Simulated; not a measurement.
# Ni3Se2, r2SCAN: a self-consistent calculation at fixed positions

Program: an electronic-structure code (development build), plane waves with its own PAW datasets. The cell matches entry 1540091 of the Crystallography Open Database, at 0.990 times its volume per atom.

## Input

Lengths are in Å, energies in eV and positions fractional. Keys for the starting density, mixing and convergence are left out.

```yaml
crystal:
  lattice:
    - [3.00439043, 1.73458324, 2.40822648]
    - [-3.00439043, 1.73458324, 2.40822648]
    - [0.0, -3.46916649, 2.40822648]
  atoms:
    - { symbol: Ni, position: [0.25, 0.75, 0.0] }
    - { symbol: Ni, position: [0.0, 0.25, 0.75] }
    - { symbol: Ni, position: [0.75, 0.0, 0.25] }
    - { symbol: Se, position: [0.26, 0.26, 0.26] }
    - { symbol: Se, position: [0.74, 0.74, 0.74] }
kpoints:
  mp_grid: { grid: [4, 4, 4], shift: [0.0, 0.0, 0.0] }
magnetization:
  spin_polarized: false
scf:
  occupations: { method: fermi_dirac }
  lower_state_search: "off"
hamiltonian:
  pseudopotentials: { kind: paw }
  xc: r2scan
basis:
  ecutwfc: 500
```

## Result

- Free energy: -28493.5731 eV per cell, -5698.7146 eV per atom (its zero depends on the PAW datasets)
- Energy extrapolated to zero smearing: -28493.5332 eV per cell
- Valence electrons: 86
- k-points at the start of the run: 13
- Spin: not polarised

Electrons near each atom are the smooth valence density's integral over a sphere (radii in Å: Ni 1.38, Se 1.40). The spheres may overlap, only waves up to 11 Å⁻¹ are summed, and the values aren't ionic charges.

| Atom | Electrons |
|---|---|
| Ni 1 | 18.00 |
| Ni 2 | 18.00 |
| Ni 3 | 18.00 |
| Se 4 | 15.42 |
| Se 5 | 15.42 |

Long-wave Fourier components of the smooth valence density, as its integral over the cell times exp(-iG·r), in electrons:

| h k l | d, Å | Re | Im |
|---|---|---|---|
| 0 0 1 | 4.223 | 13.8 | 0.00 |
| 0 1 0 | 4.223 | 13.8 | 0.00 |
| 1 0 0 | 4.223 | 13.8 | 0.00 |
| 0 1 -1 | 3.004 | 8.05 | 27.3 |
| 1 0 -1 | 3.004 | 8.05 | -27.3 |
| 1 -1 0 | 3.004 | 8.05 | 27.3 |
| 0 1 1 | 2.967 | -7.79 | 0.00 |
| 1 0 1 | 2.967 | -7.79 | 0.00 |
| 1 1 0 | 2.967 | -7.79 | 0.00 |
| 1 1 -1 | 2.448 | -13.3 | 0.00 |
| 1 -1 1 | 2.448 | -13.3 | 0.00 |
| 1 -1 -1 | 2.448 | -13.3 | 0.00 |
| 1 1 1 | 2.408 | 39.6 | 0.00 |
| 0 0 2 | 2.111 | -27.2 | 0.00 |

This state isn't known to be the ground state.
